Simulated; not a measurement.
# BGd, r2SCAN with spin-orbit coupling: a self-consistent calculation at fixed positions

Program: an electronic-structure code (development build), plane waves with its own PAW datasets. The cell is a known structure type with other elements put in, then strained and with its atoms displaced. It was generated, and needn't be a real material.

## Input

Lengths are in Å, energies in eV and positions fractional. Keys for the starting density, mixing and convergence are left out.

```yaml
crystal:
  lattice:
    - [3.378052, -0.066799, -0.03605]
    - [-0.066799, 3.370408, -0.021251]
    - [-0.03605, -0.021251, 3.364716]
  atoms:
    - { symbol: B, position: [0.010737, 0.017525, 0.007139] }
    - { symbol: Gd, position: [0.476337, 0.450289, 0.52292], spin: 7, spin_axis: [0.56269, 0.38729, -0.73033] }
kpoints:
  mp_grid: { grid: [5, 5, 5], shift: [0.0, 0.5, 0.5] }
magnetization:
  noncollinear: true
  spin_orbit: true
scf:
  occupations: { method: fermi_dirac }
hamiltonian:
  pseudopotentials: { kind: paw_fr }
  xc: r2scan
basis:
  ecutwfc: 500
```

## Result

- Free energy: -9483.2527 eV per cell, -4741.6263 eV per atom (its zero depends on the PAW datasets)
- Energy extrapolated to zero smearing: -9483.2367 eV per cell
- Valence electrons: 21
- k-points at the start of the run: 125
- Spin: spinor wavefunctions
- Total spin moment of the cell: about (4.0, 2.8, -5.2) μB

Electrons near each atom are the smooth valence density's integral over a sphere (radii in Å: B 1.15, Gd 1.40). The spheres may overlap, only waves up to 11 Å⁻¹ are summed, and the values aren't ionic charges. The spin moments are the program's own, under a smooth weight round each atom that overlaps its neighbours', so an atom can show some of a neighbour's spin and they needn't add up to the total.

| Atom | Electrons | Spin moment (x, y, z), μB |
|---|---|---|
| B 1 | 2.37 | -0.03, -0.02, 0.04 |
| Gd 2 | 15.73 | 3.80, 2.62, -4.93 |

Long-wave Fourier components of the smooth valence density, as its integral over the cell times exp(-iG·r), in electrons:

| h k l | d, Å | Re | Im |
|---|---|---|---|
| 1 0 0 | 3.376 | -9.63 | -1.83 |
| 0 1 0 | 3.368 | -9.19 | -3.72 |
| 0 0 1 | 3.364 | -9.60 | 1.57 |
| 1 -1 0 | 2.433 | 9.13 | -1.33 |
| 1 0 -1 | 2.409 | 8.76 | 2.35 |
| 0 1 -1 | 2.396 | 8.21 | 3.55 |
| 0 1 1 | 2.365 | 8.76 | 1.22 |
| 1 0 1 | 2.357 | 8.83 | -0.07 |
| 1 1 0 | 2.338 | 7.88 | 3.40 |
| 1 -1 -1 | 1.977 | -6.15 | 0.16 |
| 1 -1 1 | 1.966 | -5.81 | 1.95 |
| 1 1 -1 | 1.942 | -4.92 | -3.64 |
| 1 1 1 | 1.899 | -5.55 | -1.95 |
| 2 0 0 | 1.688 | 4.68 | 1.36 |

This state isn't known to be the ground state.
